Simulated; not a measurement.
# Cs3AlF6O, a composed functional: a self-consistent calculation at fixed positions

Program: an electronic-structure code (development build), plane waves with its own PAW datasets. The cell is a crystal's, with a point defect. It was generated, and needn't be a real material.

## Input

Lengths are in Å, energies in eV and positions fractional. Keys for the starting density, mixing and convergence are left out.

```yaml
crystal:
  lattice:
    - [-0.006, 4.86009, 4.862806]
    - [4.870871, -0.00111, 4.857916]
    - [4.870264, 4.854593, -0.000503]
  atoms:
    - { symbol: Cs, position: [0.747933, 0.737371, 0.777053] }
    - { symbol: Cs, position: [0.227514, 0.283545, 0.247592] }
    - { symbol: Cs, position: [0.014254, 0.997393, 0.99314] }
    - { symbol: Al, position: [0.480905, 0.510088, 0.510022] }
    - { symbol: F, position: [0.294932, 0.685908, 0.700774] }
    - { symbol: F, position: [0.680449, 0.308903, 0.696621] }
    - { symbol: F, position: [0.692121, 0.308715, 0.291974] }
    - { symbol: F, position: [0.311859, 0.699295, 0.319136] }
    - { symbol: F, position: [0.701945, 0.704969, 0.311111] }
    - { symbol: F, position: [0.300494, 0.317171, 0.682209] }
    - { symbol: O, position: [0.747268, 0.553076, 0.438065] }
kpoints:
  mp_grid: { grid: [3, 3, 3], shift: [0.5, 0.5, 0.5] }
magnetization:
  spin_polarized: false
scf:
  occupations: { method: gaussian, width: 0.1875 }
  lower_state_search: "off"
hamiltonian:
  pseudopotentials: { kind: paw }
  xc: { exchange: rpw86, correlation: pbe }
total_charge: -1
basis:
  ecutwfc: 420
```

## Result

- Free energy: -23178.7520 eV per cell, -2107.1593 eV per atom (its zero depends on the PAW datasets)
- Energy extrapolated to zero smearing: -23178.7265 eV per cell
- Valence electrons: 79
- k-points at the start of the run: 14
- Spin: not polarised

Electrons near each atom are the smooth valence density's integral over a sphere (radii in Å: Cs 1.40, Al 1.40, F 0.96, O 0.95). The spheres may overlap, only waves up to 11 Å⁻¹ are summed, and the values aren't ionic charges.

| Atom | Electrons |
|---|---|
| Cs 1 | 6.68 |
| Cs 2 | 6.69 |
| Cs 3 | 6.71 |
| Al 4 | 4.62 |
| F 5 | 6.75 |
| F 6 | 6.79 |
| F 7 | 6.69 |
| F 8 | 6.76 |
| F 9 | 8.16 |
| F 10 | 6.74 |
| O 11 | 7.63 |

Long-wave Fourier components of the smooth valence density, as its integral over the cell times exp(-iG·r), in electrons:

| h k l | d, Å | Re | Im |
|---|---|---|---|
| 1 0 0 | 5.623 | -8.25 | 4.45 |
| 0 1 0 | 5.615 | -16.5 | 2.10 |
| 0 0 1 | 5.614 | -13.3 | -1.50 |
| 1 1 1 | 5.614 | -9.63 | 5.33 |
| 0 1 1 | 4.874 | 16.7 | 0.10 |
| 1 1 0 | 4.861 | 10.1 | -3.89 |
| 1 0 1 | 4.858 | 14.6 | -3.95 |
| 1 0 -1 | 3.443 | 3.55 | -2.53 |
| 1 -1 0 | 3.443 | 7.17 | -3.70 |
| 1 2 1 | 3.440 | 4.30 | -6.09 |
| 1 1 2 | 3.438 | 7.97 | -5.94 |
| 2 1 1 | 3.438 | 1.48 | 1.65 |
| 0 1 -1 | 3.434 | 10.1 | -2.34 |
| 1 -1 -1 | 2.939 | 3.48 | 2.95 |

This state isn't known to be the ground state.
